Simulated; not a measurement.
# Mn2O6Y2, PBE +U: a self-consistent calculation at fixed positions

Program: an electronic-structure code (development build), plane waves with its own PAW datasets. The cell is a known structure type with other elements put in, at an estimated volume. It was generated, and needn't be a real material.

## Input

Lengths are in Å, energies in eV and positions fractional. Keys for the starting density, mixing and convergence are left out.

```yaml
crystal:
  lattice:
    - [3.9809521, 0.0, 0.0]
    - [0.0, 3.9809521, 0.0]
    - [0.0, 0.0, 7.9619042]
  atoms:
    - { symbol: Mn, position: [0.0, 0.0, 0.0], spin: 4.0 }
    - { symbol: Mn, position: [0.0, 0.0, 0.5], spin: 4.0 }
    - { symbol: O, position: [0.5, 0.0, 0.0] }
    - { symbol: O, position: [0.5, 0.0, 0.5] }
    - { symbol: O, position: [0.0, 0.5, 0.0] }
    - { symbol: O, position: [0.0, 0.5, 0.5] }
    - { symbol: O, position: [0.0, 0.0, 0.25] }
    - { symbol: O, position: [0.0, 0.0, 0.75] }
    - { symbol: "Y", position: [0.5, 0.5, 0.25] }
    - { symbol: "Y", position: [0.5, 0.5, 0.75] }
kpoints:
  mp_grid: { grid: [5, 5, 3], shift: [0.5, 0.5, 0.0] }
magnetization:
  spin_polarized: true
scf:
  occupations: { method: fermi_dirac, width: 0.0488 }
hamiltonian:
  pseudopotentials: { kind: paw }
  xc: pbe
  hubbard:
    projectors: all-electron-ortho-atomic
    sites: [{ species: Mn, l: d, u_eff: 5.0 }]
basis:
  ecutwfc: 420
```

## Result

- Free energy: -18903.3246 eV per cell, -1890.3325 eV per atom (its zero depends on the PAW datasets)
- Energy extrapolated to zero smearing: -18903.3212 eV per cell
- Valence electrons: 88
- k-points at the start of the run: 12
- Spin: collinear
- Total spin moment of the cell: about 8.0 μB

Electrons near each atom are the smooth valence density's integral over a sphere (radii in Å: Mn 1.40, O 0.95, Y 1.40). The spheres may overlap, only waves up to 11 Å⁻¹ are summed, and the values aren't ionic charges. The spin moments are the program's own, from other spheres that don't overlap.

| Atom | Electrons | Spin moment, μB |
|---|---|---|
| Mn 1 | 15.06 | 3.59 |
| Mn 2 | 15.06 | 3.59 |
| O 3 | 5.66 | -0.06 |
| O 4 | 5.66 | -0.06 |
| O 5 | 5.66 | -0.06 |
| O 6 | 5.66 | -0.06 |
| O 7 | 5.66 | -0.05 |
| O 8 | 5.66 | -0.05 |
| Y 9 | 8.49 | 0.02 |
| Y 10 | 8.49 | 0.02 |

Long-wave Fourier components of the smooth valence density, as the integral over the cell of the density times exp(-iG·r), in electrons:

| h k l | d, Å | Re | Im |
|---|---|---|---|
| 0 0 2 | 3.981 | 20.5 | 0.00 |
| 0 1 0 | 3.981 | 20.5 | 0.00 |
| 1 0 0 | 3.981 | 20.5 | 0.00 |
| 0 1 2 | 2.815 | 20.6 | 0.00 |
| 0 1 -2 | 2.815 | 20.6 | 0.00 |
| 1 0 2 | 2.815 | 20.6 | 0.00 |
| 1 0 -2 | 2.815 | 20.6 | 0.00 |
| 1 1 0 | 2.815 | 20.6 | 0.00 |
| 1 -1 0 | 2.815 | 20.6 | 0.00 |
| 1 1 2 | 2.298 | -11.8 | 0.00 |
| 1 1 -2 | 2.298 | -11.8 | 0.00 |
| 1 -1 2 | 2.298 | -11.8 | 0.00 |
| 1 -1 -2 | 2.298 | -11.8 | 0.00 |
| 0 0 4 | 1.990 | 38.4 | 0.00 |

This state isn't known to be the ground state.
